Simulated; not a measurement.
# Sb2Tb2Ti2, a composed functional +U: a self-consistent calculation at fixed positions

Program: an electronic-structure code (development build), plane waves with its own PAW datasets. The cell is a known structure type with other elements put in, at an estimated volume. It was generated, and needn't be a real material.

## Input

Lengths are in Å, energies in eV and positions fractional. Keys for the starting density, mixing and convergence are left out.

```yaml
crystal:
  lattice:
    - [4.33692, 0.0, 0.0]
    - [0.0, 4.33692, 0.0]
    - [0.0, 0.0, 8.198371]
  atoms:
    - { symbol: Sb, position: [0.25, 0.25, 0.2427] }
    - { symbol: Sb, position: [0.75, 0.75, 0.7573] }
    - { symbol: Tb, position: [0.25, 0.25, 0.6526] }
    - { symbol: Tb, position: [0.75, 0.75, 0.3474] }
    - { symbol: Ti, position: [0.75, 0.25, 0.0] }
    - { symbol: Ti, position: [0.25, 0.75, 0.0] }
kpoints:
  mp_grid: { grid: [4, 4, 3], shift: [0.5, 0.5, 0.5] }
magnetization:
  spin_polarized: false
scf:
  occupations: { method: fermi_dirac, width: 0.0944 }
hamiltonian:
  pseudopotentials: { kind: paw }
  xc: { exchange: { rpbe: 0.8, b88: 0.2 }, correlation: pbe }
  hubbard:
    projectors: all-electron-ortho-atomic
    sites:
      - { species: Tb, l: f, u_eff: 3.85 }
      - { species: Ti, l: d, u_eff: 2.5 }
basis:
  ecutwfc: 420
```

## Result

- Free energy: -37903.3318 eV per cell, -6317.2220 eV per atom (its zero depends on the PAW datasets)
- Energy extrapolated to zero smearing: -37903.1688 eV per cell
- Valence electrons: 92
- k-points at the start of the run: 24 (the crystal's symmetry wasn't imposed)
- Spin: not polarised

Electrons near each atom are the smooth valence density's integral over a sphere (radii in Å: Sb 1.40, Tb 1.40, Ti 1.40). The spheres may overlap, only waves up to 11 Å⁻¹ are summed, and the values aren't ionic charges.

| Atom | Electrons |
|---|---|
| Sb 1 | 13.29 |
| Sb 2 | 13.29 |
| Tb 3 | 16.76 |
| Tb 4 | 16.76 |
| Ti 5 | 10.65 |
| Ti 6 | 10.65 |

Eigenvalues of the Hubbard occupation matrices (for one spin):

- Tb 3 4f: 0.01 0.01 0.20 1.00 1.00 1.00 1.00
- Tb 4 4f: 0.01 0.01 0.20 1.00 1.00 1.00 1.00
- Ti 5 3d: 0.20 0.24 0.24 0.26 0.49
- Ti 6 3d: 0.20 0.24 0.24 0.26 0.49

Long-wave Fourier components of the smooth valence density, as its integral over the cell times exp(-iG·r), in electrons:

| h k l | d, Å | Re | Im |
|---|---|---|---|
| 0 0 1 | 8.198 | 3.39 | 0.00 |
| 0 0 2 | 4.099 | -13.7 | 0.00 |
| 0 1 1 | 3.834 | 1.07 | -0.01 |
| 0 1 -1 | 3.834 | -1.07 | 0.01 |
| 1 0 1 | 3.834 | 1.06 | 0.00 |
| 1 0 -1 | 3.834 | -1.06 | 0.00 |
| 1 1 0 | 3.067 | -27.1 | 0.01 |
| 1 -1 0 | 3.067 | 27.1 | 0.01 |
| 0 1 2 | 2.979 | -23.1 | 0.01 |
| 0 1 -2 | 2.979 | 23.1 | -0.01 |
| 1 0 2 | 2.979 | -23.1 | 0.00 |
| 1 0 -2 | 2.979 | 23.1 | 0.00 |
| 1 1 1 | 2.872 | 25.9 | 0.00 |
| 1 1 -1 | 2.872 | 25.9 | 0.00 |

This state isn't known to be the ground state.
